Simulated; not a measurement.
# Hg8O4Cl4, a composed functional: a self-consistent calculation at fixed positions

Program: an electronic-structure code (development build), plane waves with its own PAW datasets. The cell is strained, with displaced atoms. It was generated, and needn't be a real material.

## Input

Lengths are in Å, energies in eV and positions fractional. Keys for the starting density, mixing and convergence are left out.

```yaml
crystal:
  lattice:
    - [-0.086471, 5.96061, -0.164372]
    - [5.83828, -3.067837, 0.067716]
    - [2.488836, 0.216585, -9.155659]
  atoms:
    - { symbol: Hg, position: [0.487534, 0.514089, 0.984134] }
    - { symbol: Hg, position: [0.009971, 0.519236, 0.508641] }
    - { symbol: Hg, position: [0.634251, 0.017225, 0.759557] }
    - { symbol: Hg, position: [0.412519, 0.993426, 0.244789] }
    - { symbol: Hg, position: [0.135752, 0.925246, 0.896497] }
    - { symbol: Hg, position: [0.249365, 0.069804, 0.602852] }
    - { symbol: Hg, position: [0.849629, 0.096638, 0.101223] }
    - { symbol: Hg, position: [0.78493, 0.907493, 0.41606] }
    - { symbol: O, position: [0.219995, 0.143588, 0.029696] }
    - { symbol: O, position: [0.081438, 0.798931, 0.442322] }
    - { symbol: O, position: [0.727323, 0.7876, 0.957746] }
    - { symbol: O, position: [0.878526, 0.146127, 0.53769] }
    - { symbol: Cl, position: [0.50902, 0.39105, 0.355786] }
    - { symbol: Cl, position: [0.100934, 0.595817, 0.157753] }
    - { symbol: Cl, position: [0.518602, 0.614191, 0.639423] }
    - { symbol: Cl, position: [0.903998, 0.389883, 0.85598] }
kpoints:
  mp_grid: { grid: [4, 3, 2], shift: [0.0, 0.0, 0.5] }
magnetization:
  spin_polarized: false
scf:
  occupations: { method: fermi_dirac, width: 0.0252 }
  lower_state_search: "off"
hamiltonian:
  pseudopotentials: { kind: paw }
  xc: { exchange: { slater: 0.84, rpw86: 0.16 }, correlation: lda }
basis:
  ecutwfc: 420
```

## Result

- Free energy: -115225.2041 eV per cell, -7201.5753 eV per atom (its zero depends on the PAW datasets)
- Energy extrapolated to zero smearing: -115225.2041 eV per cell
- Valence electrons: 212
- k-points at the start of the run: 12
- Spin: not polarised

Electrons near each atom are the smooth valence density's integral over a sphere (radii in Å: Hg 1.40, O 0.95, Cl 1.28). The spheres may overlap, only waves up to 11 Å⁻¹ are summed, and the values aren't ionic charges.

| Atom | Electrons |
|---|---|
| Hg 1 | 19.51 |
| Hg 2 | 19.44 |
| Hg 3 | 18.52 |
| Hg 4 | 18.54 |
| Hg 5 | 18.74 |
| Hg 6 | 18.51 |
| Hg 7 | 18.65 |
| Hg 8 | 18.73 |
| O 9 | 5.64 |
| O 10 | 5.97 |
| O 11 | 5.99 |
| O 12 | 5.59 |
| Cl 13 | 6.13 |
| Cl 14 | 6.15 |
| Cl 15 | 6.22 |
| Cl 16 | 6.18 |

Long-wave Fourier components of the smooth valence density, as its integral over the cell times exp(-iG·r), in electrons:

| h k l | d, Å | Re | Im |
|---|---|---|---|
| 0 0 1 | 9.139 | 0.15 | 4.19 |
| 0 1 0 | 5.585 | 51.1 | 4.16 |
| 0 1 1 | 5.454 | 1.70 | -4.06 |
| 1 -1 0 | 5.349 | 2.01 | 1.58 |
| 1 0 0 | 5.161 | 5.93 | 3.91 |
| 1 0 1 | 4.864 | -13.1 | -1.10 |
| 1 -1 -1 | 4.781 | 12.8 | 1.63 |
| 0 0 2 | 4.569 | 33.3 | 2.92 |
| 1 -1 1 | 4.468 | 23.3 | 10.8 |
| 0 1 -1 | 4.285 | -1.03 | -5.28 |
| 1 0 -1 | 4.197 | -19.2 | -1.50 |
| 0 1 2 | 4.113 | -56.5 | 3.52 |
| 1 0 2 | 3.755 | 23.1 | -0.58 |
| 1 -1 -2 | 3.616 | 25.9 | -8.57 |

This state isn't known to be the ground state.
